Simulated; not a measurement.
# Cl6Ni2Cs2, r2SCAN: a self-consistent calculation at fixed positions

Program: an electronic-structure code (development build), plane waves with its own PAW datasets. The cell is a known structure type with other elements put in, at an estimated volume. It was generated, and needn't be a real material.

## Input

Lengths are in Å, energies in eV and positions fractional. Keys for the starting density, mixing and convergence are left out.

```yaml
crystal:
  lattice:
    - [7.110924, 0.0, 0.0]
    - [-3.555462, 6.158244, 0.0]
    - [0.0, 0.0, 5.848373]
  atoms:
    - { symbol: Cl, position: [0.1611, 0.8389, 0.25] }
    - { symbol: Cl, position: [0.3222, 0.1611, 0.75] }
    - { symbol: Cl, position: [0.1611, 0.3222, 0.25] }
    - { symbol: Cl, position: [0.8389, 0.1611, 0.75] }
    - { symbol: Cl, position: [0.6778, 0.8389, 0.25] }
    - { symbol: Cl, position: [0.8389, 0.6778, 0.75] }
    - { symbol: Ni, position: [0.0, 0.0, 0.0] }
    - { symbol: Ni, position: [0.0, 0.0, 0.5] }
    - { symbol: Cs, position: [0.3333, 0.6667, 0.75] }
    - { symbol: Cs, position: [0.6666, 0.3333, 0.25] }
kpoints:
  mp_grid: { grid: [3, 3, 3], shift: [0.0, 0.0, 0.0] }
magnetization:
  spin_polarized: false
scf:
  occupations: { method: fermi_dirac }
  lower_state_search: "off"
hamiltonian:
  pseudopotentials: { kind: paw }
  xc: r2scan
basis:
  ecutwfc: 500
```

## Result

- Free energy: -29576.8596 eV per cell, -2957.6860 eV per atom (its zero depends on the PAW datasets)
- Energy extrapolated to zero smearing: -29576.6662 eV per cell
- Valence electrons: 96
- k-points at the start of the run: 8
- Spin: not polarised

Electrons near each atom are the smooth valence density's integral over a sphere (radii in Å: Cl 1.28, Ni 1.38, Cs 1.40). The spheres may overlap, only waves up to 11 Å⁻¹ are summed, and the values aren't ionic charges.

| Atom | Electrons |
|---|---|
| Cl 1 | 6.22 |
| Cl 2 | 6.22 |
| Cl 3 | 6.22 |
| Cl 4 | 6.22 |
| Cl 5 | 6.22 |
| Cl 6 | 6.22 |
| Ni 7 | 17.24 |
| Ni 8 | 17.24 |
| Cs 9 | 6.69 |
| Cs 10 | 6.69 |

Long-wave Fourier components of the smooth valence density, as its integral over the cell times exp(-iG·r), in electrons:

| h k l | d, Å | Re | Im |
|---|---|---|---|
| 0 1 0 | 6.158 | 33.9 | 0.00 |
| 1 0 0 | 6.158 | 33.9 | 0.00 |
| 1 -1 0 | 6.158 | 33.9 | 0.00 |
| 0 1 1 | 4.241 | -0.69 | 0.00 |
| 0 1 -1 | 4.241 | 0.69 | 0.00 |
| 1 0 1 | 4.241 | 0.69 | 0.00 |
| 1 0 -1 | 4.241 | -0.69 | 0.00 |
| 1 -1 1 | 4.241 | -0.69 | 0.00 |
| 1 -1 -1 | 4.241 | 0.69 | 0.00 |
| 1 1 0 | 3.555 | 28.3 | 0.00 |
| 1 -2 0 | 3.555 | 28.3 | 0.00 |
| 2 -1 0 | 3.555 | 28.3 | 0.01 |
| 0 2 0 | 3.079 | 13.3 | 0.00 |
| 2 0 0 | 3.079 | 13.3 | 0.00 |

This state isn't known to be the ground state.
